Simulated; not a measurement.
# Mo4Sr, a composed functional: a self-consistent calculation at fixed positions

Program: an electronic-structure code (development build), plane waves with its own PAW datasets. The cell is a known structure type with other elements put in, then strained and with its atoms displaced. It was generated, and needn't be a real material.

## Input

Lengths are in Å, energies in eV and positions fractional. Keys for the starting density, mixing and convergence are left out.

```yaml
crystal:
  lattice:
    - [-0.004332, 4.333772, 0.008742]
    - [4.36558, -0.004332, -0.014787]
    - [2.198151, 2.154358, -5.20297]
  atoms:
    - { symbol: Mo, position: [0.745829, 0.246546, 0.494499] }
    - { symbol: Mo, position: [0.268034, 0.752437, 0.491586] }
    - { symbol: Mo, position: [0.354343, 0.355606, 0.249385] }
    - { symbol: Mo, position: [0.61385, 0.626855, 0.765447] }
    - { symbol: Sr, position: [0.006211, 0.994203, 0.015384] }
kpoints:
  mp_grid: { grid: [5, 5, 4], shift: [0.0, 0.0, 0.0] }
magnetization:
  spin_polarized: false
scf:
  occupations: { method: fermi_dirac }
  lower_state_search: "off"
hamiltonian:
  pseudopotentials: { kind: paw }
  xc: { exchange: slater, correlation: none }
basis:
  ecutwfc: 420
```

## Result

- Free energy: -22292.1387 eV per cell, -4458.4277 eV per atom (its zero depends on the PAW datasets)
- Energy extrapolated to zero smearing: -22292.0677 eV per cell
- Valence electrons: 66
- k-points at the start of the run: 51
- Spin: not polarised

Electrons near each atom are the smooth valence density's integral over a sphere (radii in Å: Mo 1.40, Sr 1.40). The spheres may overlap, only waves up to 11 Å⁻¹ are summed, and the values aren't ionic charges.

| Atom | Electrons |
|---|---|
| Mo 1 | 12.89 |
| Mo 2 | 12.89 |
| Mo 3 | 13.16 |
| Mo 4 | 12.96 |
| Sr 5 | 8.19 |

Long-wave Fourier components of the smooth valence density, as its integral over the cell times exp(-iG·r), in electrons:

| h k l | d, Å | Re | Im |
|---|---|---|---|
| 0 0 1 | 5.200 | -14.1 | -1.75 |
| 0 1 1 | 4.035 | -9.48 | -0.51 |
| 0 1 0 | 4.016 | -6.36 | -0.50 |
| 1 0 0 | 4.006 | -8.59 | -1.54 |
| 1 0 1 | 3.995 | -7.60 | -1.63 |
| 1 -1 0 | 3.079 | 4.77 | 1.11 |
| 1 1 1 | 3.073 | 4.53 | 1.20 |
| 0 1 2 | 2.724 | 12.2 | -0.91 |
| 1 0 -1 | 2.712 | 14.7 | 1.52 |
| 0 1 -1 | 2.706 | 13.5 | 1.54 |
| 1 0 2 | 2.702 | 11.7 | -0.86 |
| 1 -1 -1 | 2.658 | 18.3 | -0.99 |
| 1 1 2 | 2.647 | 19.6 | 0.00 |
| 1 1 0 | 2.643 | 15.7 | -0.73 |

This state isn't known to be the ground state.
